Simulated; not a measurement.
# Ge3LaCo, a composed functional: a self-consistent calculation at fixed positions

Program: an electronic-structure code (development build), plane waves with its own PAW datasets. The cell matches entry 1527923 of the Crystallography Open Database, at 1.010 times its volume per atom.

## Input

Lengths are in Å, energies in eV and positions fractional. Keys for the starting density, mixing and convergence are left out.

```yaml
crystal:
  lattice:
    - [0.0, 4.363641, 0.0]
    - [4.363641, 0.0, 0.0]
    - [2.18182, 2.18182, -4.949763]
  atoms:
    - { symbol: Ge, position: [0.7702, 0.7702, 0.4596] }
    - { symbol: La, position: [0.3361, 0.3361, 0.3278] }
    - { symbol: Ge, position: [0.6008, 0.1008, 0.7984] }
    - { symbol: Ge, position: [0.1008, 0.6008, 0.7984] }
    - { symbol: Co, position: [0.0, 0.0, 0.0], spin: 3.0 }
kpoints:
  mp_grid: { grid: [5, 5, 4], shift: [0, 0, 0] }
magnetization:
  spin_polarized: true
scf:
  occupations: { method: fermi_dirac }
hamiltonian:
  pseudopotentials: { kind: paw }
  xc: { preset: r2scan0, exx: 0.226 }
basis:
  ecutwfc: 500
```

## Result

- Free energy: -24302.0025 eV per cell, -4860.4005 eV per atom (its zero depends on the PAW datasets)
- Energy extrapolated to zero smearing: -24301.9978 eV per cell
- Valence electrons: 70
- k-points at the start of the run: 33
- Spin: collinear
- Total spin moment of the cell: about 0.8 μB

Electrons near each atom are the smooth valence density's integral over a sphere (radii in Å: Ge 1.40, La 1.40, Co 1.39). The spheres may overlap, only waves up to 11 Å⁻¹ are summed, and the values aren't ionic charges. The spin moments are the program's own, from other spheres that don't overlap.

| Atom | Electrons | Spin moment, μB |
|---|---|---|
| Ge 1 | 13.10 | -0.06 |
| La 2 | 8.21 | -0.08 |
| Ge 3 | 13.01 | -0.05 |
| Ge 4 | 13.01 | -0.05 |
| Co 5 | 16.99 | 1.39 |

Long-wave Fourier components of the smooth valence density, as its integral over the cell times exp(-iG·r), in electrons:

| h k l | d, Å | Re | Im |
|---|---|---|---|
| 0 0 1 | 4.950 | 7.27 | 13.4 |
| 0 1 0 | 3.993 | 12.7 | 5.99 |
| 0 1 1 | 3.993 | 12.7 | -5.99 |
| 1 0 0 | 3.993 | 12.7 | 5.99 |
| 1 0 1 | 3.993 | 12.7 | -5.99 |
| 1 1 1 | 3.086 | 7.10 | 0.00 |
| 1 -1 0 | 3.086 | 7.04 | 0.00 |
| 0 1 2 | 2.632 | 11.4 | 8.47 |
| 0 1 -1 | 2.632 | 11.5 | -8.47 |
| 1 0 2 | 2.632 | 11.4 | 8.47 |
| 1 0 -1 | 2.632 | 11.5 | -8.47 |
| 1 1 0 | 2.619 | -3.61 | 21.8 |
| 1 1 2 | 2.619 | -3.63 | -21.8 |
| 1 -1 1 | 2.619 | -3.72 | -21.8 |

This state isn't known to be the ground state.
